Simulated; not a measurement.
# BaSnP2O8, BLYP: a self-consistent calculation at fixed positions

Program: an electronic-structure code (development build), plane waves with its own PAW datasets. The cell is disordered. It was generated, and needn't be a real material.

## Input

Lengths are in Å, energies in eV and positions fractional. Keys for the starting density, mixing and convergence are left out.

```yaml
crystal:
  lattice:
    - [6.772759, -0.638499, 0.776537]
    - [0.663287, 5.199744, -0.22308]
    - [0.624649, -0.02178, 5.506332]
  atoms:
    - { symbol: Ba, position: [0.080598, 0.692632, 0.987686] }
    - { symbol: Sn, position: [0.979255, 0.274023, 0.505803] }
    - { symbol: P, position: [0.518439, 0.151085, 0.118184] }
    - { symbol: P, position: [0.570522, 0.514907, 0.805102] }
    - { symbol: O, position: [0.375683, 0.526277, 0.318395] }
    - { symbol: O, position: [0.656376, 0.442523, 0.355329] }
    - { symbol: O, position: [0.553169, 0.807974, 0.383949] }
    - { symbol: O, position: [0.802599, 0.708247, 0.509551] }
    - { symbol: O, position: [0.753859, 0.976875, 0.784646] }
    - { symbol: O, position: [0.269879, 0.95077, 0.38465] }
    - { symbol: O, position: [0.468063, 0.96107, 0.756402] }
    - { symbol: O, position: [0.848477, 0.204979, 0.118018] }
kpoints:
  mp_grid: { grid: [3, 4, 4], shift: [0.5, 0.5, 0.5] }
magnetization:
  spin_polarized: false
scf:
  occupations: { method: gaussian, width: 0.0504 }
  lower_state_search: "off"
hamiltonian:
  pseudopotentials: { kind: paw }
  xc: blyp
basis:
  ecutwfc: 420
```

## Result

- Free energy: -18058.3664 eV per cell, -1504.8639 eV per atom (its zero depends on the PAW datasets)
- Energy extrapolated to zero smearing: -18058.3612 eV per cell
- Valence electrons: 82
- k-points at the start of the run: 24
- Spin: not polarised

Electrons near each atom are the smooth valence density's integral over a sphere (radii in Å: Ba 1.40, Sn 1.40, P 1.39, O 0.95). The spheres may overlap, only waves up to 11 Å⁻¹ are summed, and the values aren't ionic charges.

| Atom | Electrons |
|---|---|
| Ba 1 | 7.28 |
| Sn 2 | 11.92 |
| P 3 | 3.88 |
| P 4 | 3.84 |
| O 5 | 5.31 |
| O 6 | 5.30 |
| O 7 | 5.20 |
| O 8 | 5.34 |
| O 9 | 5.34 |
| O 10 | 5.36 |
| O 11 | 5.30 |
| O 12 | 5.40 |

Long-wave Fourier components of the smooth valence density, as its integral over the cell times exp(-iG·r), in electrons:

| h k l | d, Å | Re | Im |
|---|---|---|---|
| 1 0 0 | 6.668 | -2.23 | 11.4 |
| 0 0 1 | 5.396 | -14.7 | -7.24 |
| 0 1 0 | 5.241 | 2.10 | 0.43 |
| 1 0 1 | 4.752 | -5.29 | -0.03 |
| 1 1 0 | 4.194 | 2.29 | -11.2 |
| 1 -1 0 | 4.050 | -7.41 | 9.25 |
| 0 1 -1 | 3.835 | 6.93 | -8.07 |
| 1 0 -1 | 3.796 | 3.84 | -4.33 |
| 0 1 1 | 3.688 | 0.07 | 9.45 |
| 1 -1 1 | 3.536 | -9.89 | -6.70 |
| 1 1 1 | 3.505 | -0.27 | 9.61 |
| 2 0 0 | 3.334 | 5.38 | 5.24 |
| 2 0 1 | 3.175 | 0.48 | -0.69 |
| 1 1 -1 | 3.147 | 12.2 | 29.1 |

This state isn't known to be the ground state.
